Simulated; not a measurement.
# Ni7ZnLa4Si8, r2SCAN: a self-consistent calculation at fixed positions

Program: an electronic-structure code (development build), plane waves with its own PAW datasets. The cell is a crystal's, with a point defect. It was generated, and needn't be a real material.

## Input

Lengths are in Å, energies in eV and positions fractional. Keys for the starting density, mixing and convergence are left out.

```yaml
crystal:
  lattice:
    - [2.098425, 2.082585, 4.920431]
    - [6.259207, -2.096138, -4.899437]
    - [2.066839, 6.304653, -4.931139]
  atoms:
    - { symbol: Ni, position: [0.187113, 0.069617, 0.629814] }
    - { symbol: Ni, position: [0.670086, 0.538451, 0.636348] }
    - { symbol: Ni, position: [0.882034, 0.312004, 0.120727] }
    - { symbol: Ni, position: [0.456406, 0.821204, 0.107942] }
    - { symbol: Ni, position: [0.549236, 0.165558, 0.886152] }
    - { symbol: Zn, position: [0.022112, 0.644297, 0.881438] }
    - { symbol: Ni, position: [0.312615, 0.436634, 0.355561] }
    - { symbol: Ni, position: [0.806298, 0.905694, 0.368749] }
    - { symbol: La, position: [0.975369, 0.98792, 0.981883] }
    - { symbol: La, position: [0.473339, 0.5162, 0.975721] }
    - { symbol: La, position: [0.713915, 0.230392, 0.495495] }
    - { symbol: La, position: [0.238434, 0.732218, 0.526878] }
    - { symbol: Si, position: [0.219379, 0.152706, 0.330027] }
    - { symbol: Si, position: [0.715812, 0.659424, 0.304394] }
    - { symbol: Si, position: [0.996615, 0.403843, 0.84939] }
    - { symbol: Si, position: [0.502628, 0.917697, 0.811444] }
    - { symbol: Si, position: [0.542194, 0.111695, 0.165238] }
    - { symbol: Si, position: [0.063632, 0.59407, 0.184347] }
    - { symbol: Si, position: [0.288023, 0.360106, 0.704794] }
    - { symbol: Si, position: [0.801414, 0.835633, 0.67969] }
kpoints:
  mp_grid: { grid: [4, 3, 3], shift: [0.5, 0.0, 0.0] }
magnetization:
  spin_polarized: false
scf:
  occupations: { method: gaussian, width: 0.1281 }
  lower_state_search: "off"
hamiltonian:
  pseudopotentials: { kind: paw }
  xc: r2scan
basis:
  ecutwfc: 500
```

## Result

- Free energy: -74424.6640 eV per cell, -3721.2332 eV per atom (its zero depends on the PAW datasets)
- Energy extrapolated to zero smearing: -74424.6181 eV per cell
- Valence electrons: 214
- k-points at the start of the run: 18
- Spin: not polarised

Electrons near each atom are the smooth valence density's integral over a sphere (radii in Å: Ni 1.38, Zn 1.40, La 1.40, Si 1.40). The spheres may overlap, only waves up to 11 Å⁻¹ are summed, and the values aren't ionic charges.

| Atom | Electrons |
|---|---|
| Ni 1 | 17.73 |
| Ni 2 | 17.75 |
| Ni 3 | 18.02 |
| Ni 4 | 17.84 |
| Ni 5 | 17.88 |
| Zn 6 | 11.94 |
| Ni 7 | 17.79 |
| Ni 8 | 17.78 |
| La 9 | 8.26 |
| La 10 | 8.36 |
| La 11 | 8.22 |
| La 12 | 8.23 |
| Si 13 | 3.42 |
| Si 14 | 3.59 |
| Si 15 | 3.98 |
| Si 16 | 3.63 |
| Si 17 | 3.75 |
| Si 18 | 3.53 |
| Si 19 | 3.61 |
| Si 20 | 3.57 |

Long-wave Fourier components of the smooth valence density, as its integral over the cell times exp(-iG·r), in electrons:

| h k l | d, Å | Re | Im |
|---|---|---|---|
| 0 0 1 | 7.735 | 2.98 | -0.58 |
| 0 1 0 | 7.350 | -0.27 | -5.14 |
| 0 1 1 | 6.487 | 6.56 | -2.16 |
| 1 0 0 | 5.426 | -12.2 | 9.06 |
| 1 -1 0 | 5.156 | 2.92 | 2.12 |
| 1 -1 -1 | 4.920 | -93.5 | 3.01 |
| 0 1 -1 | 4.628 | -2.47 | -4.86 |
| 1 0 -1 | 4.512 | -8.88 | 9.24 |
| 1 0 1 | 4.375 | -2.24 | 4.48 |
| 0 1 2 | 4.002 | 8.09 | 1.99 |
| 0 0 2 | 3.868 | 11.8 | -3.85 |
| 1 -1 1 | 3.853 | 3.76 | 9.00 |
| 1 1 0 | 3.853 | 6.11 | 0.16 |
| 0 2 1 | 3.839 | 26.1 | 12.2 |

This state isn't known to be the ground state.
